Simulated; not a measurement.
# KScS2, PBE: a self-consistent calculation at fixed positions

Program: an electronic-structure code (development build), plane waves with its own PAW datasets. The cell matches entry 2020007 of the Crystallography Open Database, at 1.007 times its volume per atom.

## Input

Lengths are in Å, energies in eV and positions fractional. Keys for the starting density, mixing and convergence are left out.

```yaml
crystal:
  lattice:
    - [3.819277, 0.0, 0.0]
    - [-1.909638, 3.307594, 0.0]
    - [0.0, -2.20506, 7.256155]
  atoms:
    - { symbol: K, position: [0.0, 0.0, 0.0] }
    - { symbol: Sc, position: [0.5, 0.0, 0.5] }
    - { symbol: S, position: [0.23113, 0.46226, 0.69339] }
    - { symbol: S, position: [0.76887, 0.53774, 0.30661] }
kpoints:
  mp_grid: { grid: [6, 6, 3], shift: [0.0, 0.5, 0.0] }
magnetization:
  spin_polarized: false
scf:
  occupations: { method: fermi_dirac }
  lower_state_search: "off"
hamiltonian:
  pseudopotentials: { kind: paw }
  xc: pbe
basis:
  ecutwfc: 420
```

## Result

- Free energy: -5484.8051 eV per cell, -1371.2013 eV per atom (its zero depends on the PAW datasets)
- Energy extrapolated to zero smearing: -5484.8051 eV per cell
- Valence electrons: 32
- k-points at the start of the run: 33
- Spin: not polarised

Electrons near each atom are the smooth valence density's integral over a sphere (radii in Å: K 1.40, Sc 1.40, S 1.32). The spheres may overlap, only waves up to 11 Å⁻¹ are summed, and the values aren't ionic charges.

| Atom | Electrons |
|---|---|
| K 1 | 7.88 |
| Sc 2 | 9.51 |
| S 3 | 5.40 |
| S 4 | 5.40 |

Long-wave Fourier components of the smooth valence density, as its integral over the cell times exp(-iG·r), in electrons:

| h k l | d, Å | Re | Im |
|---|---|---|---|
| 0 0 1 | 7.256 | -5.54 | 0.00 |
| 0 0 2 | 3.628 | 7.64 | 0.00 |
| 1 0 0 | 3.270 | -0.49 | 0.00 |
| 1 -1 0 | 3.270 | -0.49 | 0.00 |
| 0 1 -1 | 3.270 | -0.49 | 0.00 |
| 1 0 -1 | 3.165 | 6.12 | 0.00 |
| 1 -1 1 | 3.165 | 6.12 | 0.00 |
| 0 1 0 | 3.165 | 6.12 | 0.00 |
| 1 0 1 | 2.826 | 15.0 | 0.00 |
| 0 1 -2 | 2.826 | 15.0 | 0.00 |
| 1 -1 -1 | 2.826 | 15.0 | 0.00 |
| 1 0 -2 | 2.634 | 1.15 | 0.00 |
| 1 -1 2 | 2.634 | 1.15 | 0.00 |
| 0 1 1 | 2.634 | 1.15 | 0.00 |

This state isn't known to be the ground state.
